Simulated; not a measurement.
# S3Nb3FeO3Ba, a composed functional: a self-consistent calculation at fixed positions

Program: an electronic-structure code (development build), plane waves with its own PAW datasets. The cell is a stack of two films. It was generated, and needn't be a real material.

## Input

Lengths are in Å, energies in eV and positions fractional. Keys for the starting density, mixing and convergence are left out.

```yaml
crystal:
  lattice:
    - [3.645325, -0.012524, -0.011405]
    - [0.012269, -3.585829, -0.022025]
    - [-0.039929, 0.078712, 12.929774]
  atoms:
    - { symbol: S, position: [0.953099, 0.587536, 0.059115] }
    - { symbol: S, position: [0.443098, 0.670913, 0.234859] }
    - { symbol: S, position: [0.962855, 0.613229, 0.418905] }
    - { symbol: Nb, position: [0.488998, 0.132581, 0.112888] }
    - { symbol: Nb, position: [0.023708, 0.180979, 0.299203] }
    - { symbol: Nb, position: [0.47787, 0.12071, 0.490251] }
    - { symbol: Fe, position: [0.553832, 0.922023, 0.863356] }
    - { symbol: O, position: [0.547919, 0.42582, 0.860034] }
    - { symbol: O, position: [0.061533, 0.949223, 0.875308] }
    - { symbol: O, position: [0.584755, 0.928662, 0.682757] }
    - { symbol: Ba, position: [0.003049, 0.403518, 0.680678] }
kpoints:
  mp_grid: { grid: [5, 5, 2], shift: [0.0, 0.5, 0.0] }
magnetization:
  spin_polarized: false
scf:
  occupations: { method: fermi_dirac }
  lower_state_search: "off"
hamiltonian:
  pseudopotentials: { kind: paw }
  xc: { exchange: r2scan, correlation: pbesol }
basis:
  ecutwfc: 500
```

## Result

- Free energy: -28612.9848 eV per cell, -2601.1804 eV per atom (its zero depends on the PAW datasets)
- Energy extrapolated to zero smearing: -28612.8306 eV per cell
- Valence electrons: 101
- k-points at the start of the run: 26
- Spin: not polarised

Electrons near each atom are the smooth valence density's integral over a sphere (radii in Å: S 1.32, Nb 1.40, Fe 1.40, O 0.95, Ba 1.40). The spheres may overlap, only waves up to 11 Å⁻¹ are summed, and the values aren't ionic charges.

| Atom | Electrons |
|---|---|
| S 1 | 5.45 |
| S 2 | 5.82 |
| S 3 | 5.79 |
| Nb 4 | 11.40 |
| Nb 5 | 11.61 |
| Nb 6 | 11.16 |
| Fe 7 | 17.00 |
| O 8 | 5.71 |
| O 9 | 5.67 |
| O 10 | 5.70 |
| Ba 11 | 7.58 |

Long-wave Fourier components of the smooth valence density, as its integral over the cell times exp(-iG·r), in electrons:

| h k l | d, Å | Re | Im |
|---|---|---|---|
| 0 0 1 | 12.929 | 5.95 | 3.17 |
| 0 0 2 | 6.464 | -6.94 | 12.4 |
| 0 0 3 | 4.310 | -14.8 | 2.57 |
| 1 0 0 | 3.645 | -16.1 | 3.85 |
| 0 1 0 | 3.586 | 19.4 | -7.22 |
| 1 0 -1 | 3.514 | -0.92 | 12.8 |
| 1 0 1 | 3.503 | -15.1 | -7.92 |
| 0 1 -1 | 3.466 | 13.7 | 1.18 |
| 0 1 1 | 3.444 | -6.02 | 12.3 |
| 0 0 4 | 3.232 | -17.6 | -2.58 |
| 1 0 -2 | 3.184 | -3.46 | -1.04 |
| 1 0 2 | 3.167 | -6.49 | -0.03 |
| 0 1 -2 | 3.152 | 5.96 | -8.46 |
| 0 1 2 | 3.119 | -5.50 | 6.19 |

This state isn't known to be the ground state.
